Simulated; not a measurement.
# CAg2S2, PBE: a self-consistent calculation at fixed positions

Program: an electronic-structure code (development build), plane waves with its own PAW datasets. The cell is a known structure type with other elements put in, then strained and with its atoms displaced. It was generated, and needn't be a real material.

## Input

Lengths are in Å, energies in eV and positions fractional. Keys for the starting density, mixing and convergence are left out.

```yaml
crystal:
  lattice:
    - [3.881049, 0.031246, -0.002528]
    - [-1.913465, 3.385187, -0.046524]
    - [-0.004146, -0.090507, 6.328412]
  atoms:
    - { symbol: C, position: [0.009578, 0.023412, 0.00247] }
    - { symbol: Ag, position: [0.314059, 0.659701, 0.628352] }
    - { symbol: Ag, position: [0.698005, 0.381423, 0.379393] }
    - { symbol: S, position: [0.354329, 0.682738, 0.260543] }
    - { symbol: S, position: [0.625648, 0.295847, 0.743307] }
kpoints:
  mp_grid: { grid: [5, 5, 3], shift: [0.0, 0.0, 0.0] }
magnetization:
  spin_polarized: false
scf:
  occupations: { method: fermi_dirac }
  lower_state_search: "off"
hamiltonian:
  pseudopotentials: { kind: paw }
  xc: pbe
basis:
  ecutwfc: 420
```

## Result

- Free energy: -17228.2529 eV per cell, -3445.6506 eV per atom (its zero depends on the PAW datasets)
- Energy extrapolated to zero smearing: -17228.2323 eV per cell
- Valence electrons: 54
- k-points at the start of the run: 38
- Spin: not polarised

Electrons near each atom are the smooth valence density's integral over a sphere (radii in Å: C 1.06, Ag 1.40, S 1.32). The spheres may overlap, only waves up to 11 Å⁻¹ are summed, and the values aren't ionic charges.

| Atom | Electrons |
|---|---|
| C 1 | 2.91 |
| Ag 2 | 18.53 |
| Ag 3 | 18.51 |
| S 4 | 5.49 |
| S 5 | 5.51 |

Long-wave Fourier components of the smooth valence density, as its integral over the cell times exp(-iG·r), in electrons:

| h k l | d, Å | Re | Im |
|---|---|---|---|
| 0 0 1 | 6.327 | -21.3 | 0.54 |
| 0 1 0 | 3.400 | -17.1 | 1.78 |
| 1 0 0 | 3.394 | -11.4 | -0.02 |
| 1 -1 0 | 3.347 | -13.7 | -1.00 |
| 0 0 2 | 3.163 | -3.12 | 0.05 |
| 0 1 -1 | 3.030 | 22.4 | -3.32 |
| 1 0 -1 | 3.010 | -3.99 | 0.36 |
| 1 -1 1 | 2.975 | -0.01 | -0.38 |
| 1 0 1 | 2.972 | 21.2 | -1.76 |
| 0 1 1 | 2.960 | 4.78 | 0.26 |
| 1 -1 -1 | 2.943 | 21.5 | 2.94 |
| 0 1 -2 | 2.349 | -12.9 | 1.26 |
| 1 0 -2 | 2.332 | 21.8 | 0.29 |
| 1 -1 2 | 2.314 | 19.8 | 0.80 |

This state isn't known to be the ground state.
